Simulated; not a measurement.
# In4Nd3Pt7, PBE: a self-consistent calculation at fixed positions

Program: an electronic-structure code (development build), plane waves with its own PAW datasets. The cell is a known structure type with other elements put in, at an estimated volume. It was generated, and needn't be a real material.

## Input

Lengths are in Å, energies in eV and positions fractional. Keys for the starting density, mixing and convergence are left out.

```yaml
crystal:
  lattice:
    - [0.0, 4.19294, 0.0]
    - [8.028411, -2.09647, 0.0]
    - [-1.751317, 2.09647, -7.86881]
  atoms:
    - { symbol: In, position: [0.3629, 0.1342, 0.4084] }
    - { symbol: In, position: [0.6371, 0.8658, 0.5916] }
    - { symbol: Nd, position: [0.174, 0.6627, 0.3147] }
    - { symbol: Nd, position: [0.826, 0.3373, 0.6853] }
    - { symbol: Nd, position: [0.5, 0.0, 0.0] }
    - { symbol: Pt, position: [0.1703, 0.0656, 0.725] }
    - { symbol: Pt, position: [0.8297, 0.9344, 0.275] }
    - { symbol: Pt, position: [0.37658, 0.60016, 0.847] }
    - { symbol: Pt, position: [0.62342, 0.39984, 0.153] }
    - { symbol: Pt, position: [0.01363, 0.70966, 0.6824] }
    - { symbol: Pt, position: [0.98637, 0.29034, 0.3176] }
    - { symbol: Pt, position: [0.5, 0.5, 0.5] }
    - { symbol: In, position: [0.1714, 0.3171, 0.9743] }
    - { symbol: In, position: [0.8286, 0.6829, 0.0257] }
kpoints:
  mp_grid: { grid: [5, 3, 3], shift: [0.5, 0.5, 0.5] }
magnetization:
  spin_polarized: false
scf:
  occupations: { method: fermi_dirac }
  lower_state_search: "off"
hamiltonian:
  pseudopotentials: { kind: paw }
  xc: pbe
basis:
  ecutwfc: 420
```

## Result

- Free energy: -132050.3797 eV per cell, -9432.1700 eV per atom (its zero depends on the PAW datasets)
- Energy extrapolated to zero smearing: -132049.4777 eV per cell
- Valence electrons: 220
- k-points at the start of the run: 23
- Spin: not polarised

Electrons near each atom are the smooth valence density's integral over a sphere (radii in Å: In 1.40, Nd 1.40, Pt 1.40). The spheres may overlap, only waves up to 11 Å⁻¹ are summed, and the values aren't ionic charges.

| Atom | Electrons |
|---|---|
| In 1 | 11.80 |
| In 2 | 11.80 |
| Nd 3 | 11.65 |
| Nd 4 | 11.65 |
| Nd 5 | 11.52 |
| Pt 6 | 17.16 |
| Pt 7 | 17.16 |
| Pt 8 | 17.25 |
| Pt 9 | 17.25 |
| Pt 10 | 17.18 |
| Pt 11 | 17.18 |
| Pt 12 | 17.07 |
| In 13 | 11.95 |
| In 14 | 11.95 |

Long-wave Fourier components of the smooth valence density, as its integral over the cell times exp(-iG·r), in electrons:

| h k l | d, Å | Re | Im |
|---|---|---|---|
| 0 0 1 | 7.869 | -10.4 | 0.00 |
| 0 1 0 | 7.837 | -15.9 | 0.00 |
| 0 1 -1 | 6.276 | 13.1 | 0.00 |
| 0 1 1 | 5.033 | -23.7 | 0.00 |
| 1 0 0 | 3.977 | 3.14 | 0.00 |
| 1 -1 1 | 3.977 | 3.14 | 0.00 |
| 0 0 2 | 3.934 | -17.0 | 0.00 |
| 0 2 0 | 3.918 | 2.57 | 0.00 |
| 1 0 1 | 3.871 | 17.6 | 0.00 |
| 1 -1 0 | 3.871 | 17.6 | 0.00 |
| 0 1 -2 | 3.869 | -20.5 | 0.00 |
| 0 2 -1 | 3.858 | -25.6 | 0.00 |
| 1 0 -1 | 3.297 | -22.3 | 0.00 |
| 1 -1 2 | 3.297 | -22.3 | 0.00 |

This state isn't known to be the ground state.
